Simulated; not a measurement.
# Sr2Mg2S8, LDA: a self-consistent calculation at fixed positions

Program: an electronic-structure code (development build), plane waves with its own PAW datasets. The cell is a known structure type with other elements put in, then strained and with its atoms displaced. It was generated, and needn't be a real material.

## Input

Lengths are in Å, energies in eV and positions fractional. Keys for the starting density, mixing and convergence are left out.

```yaml
crystal:
  lattice:
    - [4.453127, 0.070654, -0.063694]
    - [2.096561, -8.007845, 0.083987]
    - [0.091213, 0.090153, -6.401909]
  atoms:
    - { symbol: Sr, position: [0.34179, 0.313918, 0.956912] }
    - { symbol: Sr, position: [0.664647, 0.689491, 0.455548] }
    - { symbol: Mg, position: [0.905664, 0.164192, 0.414037] }
    - { symbol: Mg, position: [0.06949, 0.841691, 0.903993] }
    - { symbol: S, position: [0.845869, 0.326511, 0.685619] }
    - { symbol: S, position: [0.173093, 0.671879, 0.183271] }
    - { symbol: S, position: [0.044084, 0.93142, 0.5706] }
    - { symbol: S, position: [0.961052, 0.064385, 0.070935] }
    - { symbol: S, position: [0.795865, 0.399682, 0.207307] }
    - { symbol: S, position: [0.195126, 0.601831, 0.729556] }
    - { symbol: S, position: [0.402997, 0.165297, 0.380979] }
    - { symbol: S, position: [0.585435, 0.830937, 0.892601] }
kpoints:
  mp_grid: { grid: [4, 3, 3], shift: [0.0, 0.5, 0.5] }
magnetization:
  spin_polarized: false
scf:
  occupations: { method: fermi_dirac, width: 0.0388 }
  lower_state_search: "off"
hamiltonian:
  pseudopotentials: { kind: paw }
  xc: lda
basis:
  ecutwfc: 420
```

## Result

- Free energy: -17651.7019 eV per cell, -1470.9752 eV per atom (its zero depends on the PAW datasets)
- Energy extrapolated to zero smearing: -17651.6696 eV per cell
- Valence electrons: 88
- k-points at the start of the run: 19
- Spin: not polarised

Electrons near each atom are the smooth valence density's integral over a sphere (radii in Å: Sr 1.40, Mg 1.40, S 1.32). The spheres may overlap, only waves up to 11 Å⁻¹ are summed, and the values aren't ionic charges.

| Atom | Electrons |
|---|---|
| Sr 1 | 8.19 |
| Sr 2 | 8.16 |
| Mg 3 | 10.35 |
| Mg 4 | 10.51 |
| S 5 | 5.24 |
| S 6 | 5.18 |
| S 7 | 5.32 |
| S 8 | 5.33 |
| S 9 | 5.24 |
| S 10 | 5.24 |
| S 11 | 5.23 |
| S 12 | 5.24 |

Long-wave Fourier components of the smooth valence density, as its integral over the cell times exp(-iG·r), in electrons:

| h k l | d, Å | Re | Im |
|---|---|---|---|
| 0 1 0 | 8.038 | 4.74 | 0.08 |
| 0 0 1 | 6.398 | 0.69 | 0.31 |
| 0 1 -1 | 5.075 | 8.29 | 4.04 |
| 0 1 1 | 4.939 | -9.34 | 4.31 |
| 1 0 0 | 4.324 | 15.2 | 0.72 |
| 1 1 0 | 4.255 | 14.3 | 0.54 |
| 0 2 0 | 4.019 | -16.6 | 0.52 |
| 1 0 1 | 3.641 | 5.87 | -11.1 |
| 1 1 1 | 3.575 | -5.92 | 12.7 |
| 1 0 -1 | 3.526 | -6.02 | -13.3 |
| 1 1 -1 | 3.512 | 5.68 | 12.3 |
| 1 -1 0 | 3.478 | 5.09 | 0.06 |
| 0 2 -1 | 3.447 | 14.8 | 17.8 |
| 1 2 0 | 3.372 | 4.82 | -0.13 |

This state isn't known to be the ground state.
